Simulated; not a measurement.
# Co9Ta3, a composed functional: a self-consistent calculation at fixed positions

Program: an electronic-structure code (development build), plane waves with its own PAW datasets. The cell matches entry 1538487 of the Crystallography Open Database, at 1.046 times its volume per atom.

## Input

Lengths are in Å, energies in eV and positions fractional. Keys for the starting density, mixing and convergence are left out.

```yaml
crystal:
  lattice:
    - [2.632639, 4.55986, 0.0]
    - [-2.632639, 4.55986, 0.0]
    - [-2.632639, 1.51995, 6.385662]
  atoms:
    - { symbol: Co, position: [0.5, 0.5, 0.0] }
    - { symbol: Co, position: [0.0, 0.5, 0.0] }
    - { symbol: Co, position: [0.5, 0.0, 0.0] }
    - { symbol: Co, position: [0.722, 0.556, 0.666] }
    - { symbol: Co, position: [0.722, 0.056, 0.666] }
    - { symbol: Co, position: [0.222, 0.056, 0.666] }
    - { symbol: Co, position: [0.278, 0.444, 0.334] }
    - { symbol: Co, position: [0.778, 0.944, 0.334] }
    - { symbol: Co, position: [0.278, 0.944, 0.334] }
    - { symbol: Ta, position: [0.0, 0.0, 0.0] }
    - { symbol: Ta, position: [0.222, 0.556, 0.666] }
    - { symbol: Ta, position: [0.778, 0.444, 0.334] }
kpoints:
  mp_grid: { grid: [4, 5, 3], shift: [0.5, 0.5, 0.5] }
magnetization:
  spin_polarized: false
scf:
  occupations: { method: fermi_dirac, width: 0.0243 }
  lower_state_search: "off"
hamiltonian:
  pseudopotentials: { kind: paw }
  xc: { exchange: { rpbe: 0.88, b88: 0.12 }, correlation: vwn5 }
basis:
  ecutwfc: 420
```

## Result

- Free energy: -76548.1519 eV per cell, -6379.0127 eV per atom (its zero depends on the PAW datasets)
- Energy extrapolated to zero smearing: -76548.1403 eV per cell
- Valence electrons: 192
- k-points at the start of the run: 30
- Spin: not polarised

Electrons near each atom are the smooth valence density's integral over a sphere (radii in Å: Co 1.39, Ta 1.40). The spheres may overlap, only waves up to 11 Å⁻¹ are summed, and the values aren't ionic charges.

| Atom | Electrons |
|---|---|
| Co 1 | 17.00 |
| Co 2 | 17.00 |
| Co 3 | 17.00 |
| Co 4 | 17.02 |
| Co 5 | 17.02 |
| Co 6 | 17.02 |
| Co 7 | 17.02 |
| Co 8 | 17.02 |
| Co 9 | 17.02 |
| Ta 10 | 11.38 |
| Ta 11 | 11.41 |
| Ta 12 | 11.41 |

Long-wave Fourier components of the smooth valence density, as its integral over the cell times exp(-iG·r), in electrons:

| h k l | d, Å | Re | Im |
|---|---|---|---|
| 0 0 1 | 6.386 | -0.43 | 0.00 |
| 0 1 1 | 4.436 | -7.29 | 0.00 |
| 1 0 0 | 4.436 | -7.29 | 0.00 |
| 1 1 0 | 4.436 | -7.29 | 0.00 |
| 0 1 0 | 4.117 | 4.88 | 0.00 |
| 1 0 -1 | 4.117 | 4.88 | 0.00 |
| 1 1 1 | 4.117 | 4.89 | 0.00 |
| 0 1 2 | 3.302 | -15.1 | 0.00 |
| 1 0 1 | 3.302 | -15.1 | 0.00 |
| 1 1 -1 | 3.302 | -15.1 | 0.00 |
| 0 0 2 | 3.193 | 0.70 | 0.00 |
| 0 1 -1 | 2.933 | -15.6 | 0.00 |
| 1 0 -2 | 2.933 | -15.6 | 0.00 |
| 1 1 2 | 2.933 | -15.6 | 0.00 |

This state isn't known to be the ground state.
